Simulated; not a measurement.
# WC, RPBE: a self-consistent calculation at fixed positions

Program: an electronic-structure code (development build), plane waves with its own PAW datasets. The cell matches entry 2102292 of the Crystallography Open Database, at 1.003 times its volume per atom.

## Input

Lengths are in Å, energies in eV and positions fractional. Keys for the starting density, mixing and convergence are left out.

```yaml
crystal:
  lattice:
    - [2.90122742, 0.0, 0.0]
    - [-1.45061371, 2.51253182, 0.0]
    - [0.0, 0.0, 2.83435765]
  atoms:
    - { symbol: W, position: [0.0, 0.0, 0.0] }
    - { symbol: C, position: [0.66667, 0.33333, 0.5] }
kpoints:
  mp_grid: { grid: [7, 7, 6], shift: [0.0, 0.0, 0.5] }
magnetization:
  spin_polarized: false
scf:
  occupations: { method: gaussian, width: 0.2747 }
  lower_state_search: "off"
hamiltonian:
  pseudopotentials: { kind: paw }
  xc: rpbe
basis:
  ecutwfc: 420
```

## Result

- Free energy: -10650.0041 eV per cell, -5325.0020 eV per atom (its zero depends on the PAW datasets)
- Energy extrapolated to zero smearing: -10649.9979 eV per cell
- Valence electrons: 18
- k-points at the start of the run: 24
- Spin: not polarised

Electrons near each atom are the smooth valence density's integral over a sphere (radii in Å: W 1.40, C 1.06). The spheres may overlap, only waves up to 11 Å⁻¹ are summed, and the values aren't ionic charges.

| Atom | Electrons |
|---|---|
| W 1 | 13.00 |
| C 2 | 4.11 |

Long-wave Fourier components of the smooth valence density, as its integral over the cell times exp(-iG·r), in electrons:

| h k l | d, Å | Re | Im |
|---|---|---|---|
| 0 0 1 | 2.834 | 4.61 | 0.00 |
| 1 0 0 | 2.513 | 4.84 | 1.61 |
| 1 -1 0 | 2.513 | 4.84 | -1.61 |
| 0 1 0 | 2.513 | 4.84 | -1.61 |
| 1 0 1 | 1.880 | 3.90 | -0.92 |
| 1 0 -1 | 1.880 | 3.90 | -0.92 |
| 1 -1 1 | 1.880 | 3.90 | 0.92 |
| 1 -1 -1 | 1.880 | 3.90 | 0.92 |
| 0 1 1 | 1.880 | 3.90 | 0.92 |
| 0 1 -1 | 1.880 | 3.90 | 0.92 |
| 1 1 0 | 1.451 | 2.04 | 0.00 |
| 1 -2 0 | 1.451 | 2.04 | 0.00 |
| 2 -1 0 | 1.451 | 2.04 | 0.00 |
| 0 0 2 | 1.417 | 1.85 | 0.00 |

This state isn't known to be the ground state.
